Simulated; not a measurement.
# La2S, r2SCAN: a self-consistent calculation at fixed positions

Program: an electronic-structure code (development build), plane waves with its own PAW datasets. The cell is a known structure type with other elements put in, at an estimated volume. It was generated, and needn't be a real material.

## Input

Lengths are in Å, energies in eV and positions fractional. Keys for the starting density, mixing and convergence are left out.

```yaml
crystal:
  lattice:
    - [0.0, 3.582056, 3.582056]
    - [3.582056, 0.0, 3.582056]
    - [3.582056, 3.582056, 0.0]
  atoms:
    - { symbol: La, position: [0.25, 0.25, 0.25] }
    - { symbol: La, position: [0.75, 0.75, 0.75] }
    - { symbol: S, position: [0.0, 0.0, 0.0] }
kpoints:
  mp_grid: { grid: [4, 4, 4], shift: [0.0, 0.0, 0.0] }
magnetization:
  spin_polarized: false
scf:
  occupations: { method: fermi_dirac }
  lower_state_search: "off"
hamiltonian:
  pseudopotentials: { kind: paw }
  xc: r2scan
basis:
  ecutwfc: 500
```

## Result

- Free energy: -13438.8310 eV per cell, -4479.6103 eV per atom (its zero depends on the PAW datasets)
- Energy extrapolated to zero smearing: -13438.7671 eV per cell
- Valence electrons: 28
- k-points at the start of the run: 8
- Spin: not polarised

Electrons near each atom are the smooth valence density's integral over a sphere (radii in Å: La 1.40, S 1.32). The spheres may overlap, only waves up to 11 Å⁻¹ are summed, and the values aren't ionic charges.

| Atom | Electrons |
|---|---|
| La 1 | 8.27 |
| La 2 | 8.27 |
| S 3 | 5.37 |

Long-wave Fourier components of the smooth valence density, as its integral over the cell times exp(-iG·r), in electrons:

| h k l | d, Å | Re | Im |
|---|---|---|---|
| 0 1 0 | 4.136 | 3.86 | 0.00 |
| 1 0 0 | 4.136 | 3.86 | 0.00 |
| 1 1 1 | 4.136 | 3.86 | 0.00 |
| 0 0 1 | 4.136 | 3.86 | 0.00 |
| 0 1 1 | 3.582 | -6.84 | 0.00 |
| 1 0 1 | 3.582 | -6.84 | 0.00 |
| 1 1 0 | 3.582 | -6.84 | 0.00 |
| 0 1 -1 | 2.533 | 7.55 | 0.00 |
| 1 0 -1 | 2.533 | 7.55 | 0.00 |
| 1 1 2 | 2.533 | 7.55 | 0.00 |
| 1 2 1 | 2.533 | 7.55 | 0.00 |
| 1 -1 0 | 2.533 | 7.55 | 0.00 |
| 2 1 1 | 2.533 | 7.55 | 0.00 |
| 1 2 2 | 2.160 | 1.01 | 0.00 |

This state isn't known to be the ground state.
